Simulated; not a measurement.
# YbIn5Co, PBE +U: a self-consistent calculation at fixed positions

Program: an electronic-structure code (development build), plane waves with its own PAW datasets. The cell is strained, with displaced atoms. It was generated, and needn't be a real material.

## Input

Lengths are in Å, energies in eV and positions fractional. Keys for the starting density, mixing and convergence are left out.

```yaml
crystal:
  lattice:
    - [4.510244, 1.2e-05, -0.002205]
    - [1.2e-05, 4.508226, -0.003562]
    - [-0.003595, -0.005807, 7.350195]
  atoms:
    - { symbol: Yb, position: [0.002556, 0.985736, 0.995207], spin: 1.0 }
    - { symbol: In, position: [0.5164, 0.52188, 0.003637], spin: 0.0 }
    - { symbol: In, position: [0.504419, 0.009859, 0.302719], spin: 0.0 }
    - { symbol: In, position: [0.013611, 0.49439, 0.307585], spin: 0.0 }
    - { symbol: In, position: [0.493454, 0.002126, 0.687511], spin: 0.0 }
    - { symbol: In, position: [0.986726, 0.511108, 0.676497], spin: 0.0 }
    - { symbol: Co, position: [0.003791, 0.001199, 0.514342], spin: -3.0 }
kpoints:
  mp_grid: { grid: [4, 4, 3], shift: [0.0, 0.0, 0.0] }
magnetization:
  spin_polarized: true
scf:
  occupations: { method: fermi_dirac }
hamiltonian:
  pseudopotentials: { kind: paw }
  xc: pbe
  hubbard:
    projectors: all-electron-ortho-atomic
    sites:
      - { species: Co, l: d, u_eff: 4.08 }
      - { species: Yb, l: f, u_eff: 5.59 }
basis:
  ecutwfc: 420
```

## Result

- Free energy: -46908.1500 eV per cell, -6701.1643 eV per atom (its zero depends on the PAW datasets)
- Energy extrapolated to zero smearing: -46908.1036 eV per cell
- Valence electrons: 106
- k-points at the start of the run: 26
- Spin: collinear
- Total spin moment of the cell: about -1.1 μB

Electrons near each atom are the smooth valence density's integral over a sphere (radii in Å: Yb 1.40, In 1.40, Co 1.39). The spheres may overlap, only waves up to 11 Å⁻¹ are summed, and the values aren't ionic charges. The spin moments are the program's own, from other spheres that don't overlap.

| Atom | Electrons | Spin moment, μB |
|---|---|---|
| Yb 1 | 22.21 | 0.01 |
| In 2 | 11.53 | 0.00 |
| In 3 | 11.57 | 0.01 |
| In 4 | 11.59 | 0.01 |
| In 5 | 11.63 | 0.01 |
| In 6 | 11.66 | 0.01 |
| Co 7 | 16.79 | -1.16 |

Long-wave Fourier components of the smooth valence density, as its integral over the cell times exp(-iG·r), in electrons:

| h k l | d, Å | Re | Im |
|---|---|---|---|
| 0 0 1 | 7.350 | 0.28 | 1.14 |
| 1 0 0 | 4.510 | 24.8 | 0.20 |
| 0 1 0 | 4.508 | 24.8 | 2.64 |
| 1 0 -1 | 3.846 | -4.50 | -0.91 |
| 0 1 -1 | 3.846 | -2.35 | 0.86 |
| 1 0 1 | 3.842 | -6.00 | 2.86 |
| 0 1 1 | 3.840 | -4.94 | 5.34 |
| 0 0 2 | 3.675 | 15.7 | -3.80 |
| 1 1 0 | 3.188 | 5.95 | -0.26 |
| 1 -1 0 | 3.188 | 6.25 | -2.71 |
| 1 1 -1 | 2.927 | 20.8 | -2.27 |
| 1 -1 1 | 2.926 | 24.2 | 1.10 |
| 1 -1 -1 | 2.925 | 20.1 | -2.77 |
| 1 1 1 | 2.923 | 23.2 | 1.48 |

This state isn't known to be the ground state.
